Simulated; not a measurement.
# Sr3Pd3Sn9, a composed functional: a self-consistent calculation at fixed positions

Program: an electronic-structure code (development build), plane waves with its own PAW datasets. The cell is a slab in vacuum. It was generated, and needn't be a real material.

## Input

Lengths are in Å, energies in eV and positions fractional. Keys for the starting density, mixing and convergence are left out.

```yaml
crystal:
  lattice:
    - [4.805904, 0.0, 0.0]
    - [0.007605, 4.805147, 0.0]
    - [0.0, 0.0, 25.003232]
  atoms:
    - { symbol: Sr, position: [0.327324, 0.311599, 0.150914] }
    - { symbol: Sr, position: [0.812586, 0.802348, 0.373209] }
    - { symbol: Sr, position: [0.282224, 0.32539, 0.594665] }
    - { symbol: Pd, position: [0.830607, 0.848502, 0.085168] }
    - { symbol: Pd, position: [0.317381, 0.313438, 0.309803] }
    - { symbol: Pd, position: [0.830245, 0.818842, 0.533754] }
    - { symbol: Sn, position: [0.841639, 0.317026, 0.036959] }
    - { symbol: Sn, position: [0.319213, 0.803558, 0.260853] }
    - { symbol: Sn, position: [0.804963, 0.321837, 0.484206] }
    - { symbol: Sn, position: [0.324251, 0.83034, 0.041888] }
    - { symbol: Sn, position: [0.80129, 0.349321, 0.263216] }
    - { symbol: Sn, position: [0.329087, 0.819181, 0.487527] }
    - { symbol: Sn, position: [0.821057, 0.833121, 0.185151] }
    - { symbol: Sn, position: [0.303196, 0.339697, 0.410031] }
    - { symbol: Sn, position: [0.844395, 0.798756, 0.643477] }
kpoints:
  mp_grid: { grid: [4, 4, 1], shift: [0.0, 0.0, 0.0] }
magnetization:
  spin_polarized: false
scf:
  occupations: { method: fermi_dirac, width: 0.0143 }
  lower_state_search: "off"
hamiltonian:
  pseudopotentials: { kind: paw }
  xc: { exchange: { b88: 0.26, slater: 0.74 }, correlation: lyp }
basis:
  ecutwfc: 420
```

## Result

- Free energy: -83741.3688 eV per cell, -5582.7579 eV per atom (its zero depends on the PAW datasets)
- Energy extrapolated to zero smearing: -83741.3633 eV per cell
- Valence electrons: 210
- k-points at the start of the run: 10
- Spin: not polarised

Electrons near each atom are the smooth valence density's integral over a sphere (radii in Å: Sr 1.40, Pd 1.40, Sn 1.40). The spheres may overlap, only waves up to 11 Å⁻¹ are summed, and the values aren't ionic charges.

| Atom | Electrons |
|---|---|
| Sr 1 | 8.01 |
| Sr 2 | 8.01 |
| Sr 3 | 7.98 |
| Pd 4 | 17.49 |
| Pd 5 | 17.45 |
| Pd 6 | 17.37 |
| Sn 7 | 12.20 |
| Sn 8 | 12.30 |
| Sn 9 | 12.30 |
| Sn 10 | 12.22 |
| Sn 11 | 12.32 |
| Sn 12 | 12.30 |
| Sn 13 | 12.36 |
| Sn 14 | 12.37 |
| Sn 15 | 12.13 |

Long-wave Fourier components of the smooth valence density, as its integral over the cell times exp(-iG·r), in electrons:

| h k l | d, Å | Re | Im |
|---|---|---|---|
| 0 0 1 | 25.003 | -35.6 | -77.6 |
| 0 0 2 | 12.502 | 28.8 | -33.5 |
| 0 0 3 | 8.334 | 2.01 | -1.59 |
| 0 0 4 | 6.251 | 22.7 | -35.1 |
| 0 0 5 | 5.001 | -21.9 | -36.0 |
| 1 0 0 | 4.806 | 12.1 | 15.3 |
| 0 1 0 | 4.805 | 6.46 | 17.9 |
| 1 0 1 | 4.720 | -6.24 | 13.7 |
| 1 0 -1 | 4.720 | 11.3 | -0.32 |
| 0 1 1 | 4.719 | -0.39 | 7.87 |
| 0 1 -1 | 4.719 | 18.8 | -0.73 |
| 1 0 2 | 4.486 | 40.6 | -5.24 |
| 1 0 -2 | 4.486 | -21.7 | 33.3 |
| 0 1 2 | 4.485 | 43.0 | -7.19 |

This state isn't known to be the ground state.
